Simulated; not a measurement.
# Fe2Cl4, PBEsol +U: a self-consistent calculation at fixed positions

Program: an electronic-structure code (development build), plane waves with its own PAW datasets. The cell is a known structure type with other elements put in, at an estimated volume. It was generated, and needn't be a real material.

## Input

Lengths are in Å, energies in eV and positions fractional. Keys for the starting density, mixing and convergence are left out.

```yaml
crystal:
  lattice:
    - [6.047544, 0.0, 0.0]
    - [0.0, 6.047544, 0.0]
    - [0.0, 0.0, 4.108007]
  atoms:
    - { symbol: Fe, position: [0.0, 0.0, 0.0], spin: 4, spin_axis: [0.0, 0.0, 1.0] }
    - { symbol: Fe, position: [0.5, 0.5, 0.5], spin: -4, spin_axis: [0.0, 0.0, 1.0] }
    - { symbol: Cl, position: [0.3053, 0.3053, 0.0] }
    - { symbol: Cl, position: [0.1947, 0.8053, 0.5] }
    - { symbol: Cl, position: [0.6947, 0.6947, 0.0] }
    - { symbol: Cl, position: [0.8053, 0.1947, 0.5] }
kpoints:
  mp_grid: { grid: [3, 3, 5], shift: [0.0, 0.0, 0.0] }
magnetization:
  noncollinear: true
  spin_orbit: false
scf:
  occupations: { method: methfessel_paxton, width: 0.0201 }
hamiltonian:
  pseudopotentials: { kind: paw }
  xc: pbesol
  hubbard:
    projectors: all-electron-ortho-atomic
    sites: [{ species: Fe, l: d, u_eff: 6.07 }]
basis:
  ecutwfc: 420
```

## Result

- Free energy: -13141.6969 eV per cell, -2190.2828 eV per atom (its zero depends on the PAW datasets)
- Energy extrapolated to zero smearing: -13141.6969 eV per cell
- Valence electrons: 60
- k-points at the start of the run: 9
- Spin: spinor wavefunctions
- Total spin moment of the cell: about (0.0, 0.0, 0.0) μB

Electrons near each atom are the smooth valence density's integral over a sphere (radii in Å: Fe 1.40, Cl 1.28). The spheres may overlap, only waves up to 11 Å⁻¹ are summed, and the values aren't ionic charges. The spin moments are the program's own, under a smooth weight round each atom that overlaps its neighbours', so an atom can show some of a neighbour's spin and they needn't add up to the total.

| Atom | Electrons | Spin moment (x, y, z), μB |
|---|---|---|
| Fe 1 | 14.67 | 0.00, 0.00, 3.54 |
| Fe 2 | 14.67 | 0.00, 0.00, -3.54 |
| Cl 3 | 6.18 | 0.00, 0.00, -0.01 |
| Cl 4 | 6.18 | 0.00, 0.00, 0.01 |
| Cl 5 | 6.18 | 0.00, 0.00, -0.01 |
| Cl 6 | 6.18 | 0.00, 0.00, 0.01 |

Eigenvalues of the Hubbard occupation matrices (spin and orbital together):

- Fe 1 3d: 0.02 0.02 0.06 0.09 0.99 1.00 1.00 1.00 1.00 1.00
- Fe 2 3d: 0.02 0.02 0.06 0.09 0.99 1.00 1.00 1.00 1.00 1.00

Long-wave Fourier components of the smooth valence density, as the integral over the cell of the density times exp(-iG·r), in electrons:

| h k l | d, Å | Re | Im |
|---|---|---|---|
| 1 1 0 | 4.276 | 28.2 | 0.00 |
| 1 -1 0 | 4.276 | 28.2 | 0.00 |
| 0 1 1 | 3.398 | 18.2 | 0.00 |
| 0 1 -1 | 3.398 | 18.2 | 0.00 |
| 1 0 1 | 3.398 | 18.2 | 0.00 |
| 1 0 -1 | 3.398 | 18.2 | 0.00 |
| 0 2 0 | 3.024 | 11.8 | 0.00 |
| 2 0 0 | 3.024 | 11.8 | 0.00 |
| 1 1 1 | 2.962 | -12.1 | 0.00 |
| 1 1 -1 | 2.962 | -12.1 | 0.00 |
| 1 -1 1 | 2.962 | 12.1 | 0.00 |
| 1 -1 -1 | 2.962 | 12.1 | 0.00 |
| 1 2 0 | 2.704 | 7.28 | 0.00 |
| 1 -2 0 | 2.704 | -7.28 | 0.00 |

This state isn't known to be the ground state.
